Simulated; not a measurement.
# IrLa2In8, r2SCAN: a self-consistent calculation at fixed positions

Program: an electronic-structure code (development build), plane waves with its own PAW datasets. The cell is a slab in vacuum. It was generated, and needn't be a real material.

## Input

Lengths are in Å, energies in eV and positions fractional. Keys for the starting density, mixing and convergence are left out.

```yaml
crystal:
  lattice:
    - [4.612691, 0.0, 0.0]
    - [0.105138, 4.637005, 0.0]
    - [0.0, 0.0, 27.28619644]
  atoms:
    - { symbol: Ir, position: [0.990965, 0.002575, 0.62894703], spin: 1.0 }
    - { symbol: La, position: [0.990413, 0.971112, 0.31151282] }
    - { symbol: La, position: [0.987564, 0.988587, 0.49250182] }
    - { symbol: In, position: [0.505755, 0.01717, 0.41076651] }
    - { symbol: In, position: [0.004821, 0.474026, 0.40778587] }
    - { symbol: In, position: [0.991915, 0.496973, 0.68140017] }
    - { symbol: In, position: [0.509645, 0.986789, 0.68848718] }
    - { symbol: In, position: [0.015442, 0.52645, 0.57491575] }
    - { symbol: In, position: [0.49926, 0.978365, 0.57780503] }
    - { symbol: In, position: [0.495742, 0.499331, 0.32098258] }
    - { symbol: In, position: [0.507718, 0.493131, 0.49304649] }
kpoints:
  mp_grid: { grid: [4, 4, 1], shift: [0.5, 0.0, 0.0] }
magnetization:
  spin_polarized: true
scf:
  occupations: { method: gaussian, width: 0.0105 }
hamiltonian:
  pseudopotentials: { kind: paw }
  xc: r2scan
efield:
  axis: 3
  dipole_correction: true
basis:
  ecutwfc: 500
```

## Result

- Free energy: -69375.5694 eV per cell, -6306.8699 eV per atom (its zero depends on the PAW datasets)
- Energy extrapolated to zero smearing: -69375.5694 eV per cell
- Valence electrons: 143
- k-points at the start of the run: 8
- Spin: collinear
- Total spin moment of the cell: about 0.3 μB

Electrons near each atom are the smooth valence density's integral over a sphere (radii in Å: Ir 1.40, La 1.40, In 1.40). The spheres may overlap, only waves up to 11 Å⁻¹ are summed, and the values aren't ionic charges. The spin moments are the program's own, from other spheres that don't overlap.

| Atom | Electrons | Spin moment, μB |
|---|---|---|
| Ir 1 | 16.10 | 0.04 |
| La 2 | 8.17 | 0.02 |
| La 3 | 8.34 | 0.00 |
| In 4 | 11.48 | 0.00 |
| In 5 | 11.47 | 0.01 |
| In 6 | 11.44 | 0.00 |
| In 7 | 11.39 | 0.01 |
| In 8 | 11.60 | 0.00 |
| In 9 | 11.59 | 0.01 |
| In 10 | 11.50 | 0.02 |
| In 11 | 11.52 | 0.01 |

Long-wave Fourier components of the smooth valence density, as its integral over the cell times exp(-iG·r), in electrons:

| h k l | d, Å | Re | Im |
|---|---|---|---|
| 0 0 1 | 27.286 | -99.9 | 11.1 |
| 0 0 2 | 13.643 | 14.5 | -13.4 |
| 0 0 3 | 9.095 | 34.2 | 5.96 |
| 0 0 4 | 6.822 | -21.8 | 3.69 |
| 0 0 5 | 5.457 | -7.70 | -7.39 |
| 0 1 0 | 4.637 | 6.91 | 1.97 |
| 1 0 0 | 4.612 | 6.80 | 2.09 |
| 0 1 1 | 4.572 | -6.22 | 12.5 |
| 0 1 -1 | 4.572 | -1.79 | -14.5 |
| 0 0 6 | 4.548 | 8.79 | 4.05 |
| 1 0 1 | 4.547 | -5.56 | 11.2 |
| 1 0 -1 | 4.547 | -3.73 | -13.5 |
| 0 1 2 | 4.390 | 1.62 | -17.0 |
| 0 1 -2 | 4.390 | -6.80 | 15.8 |

This state isn't known to be the ground state.
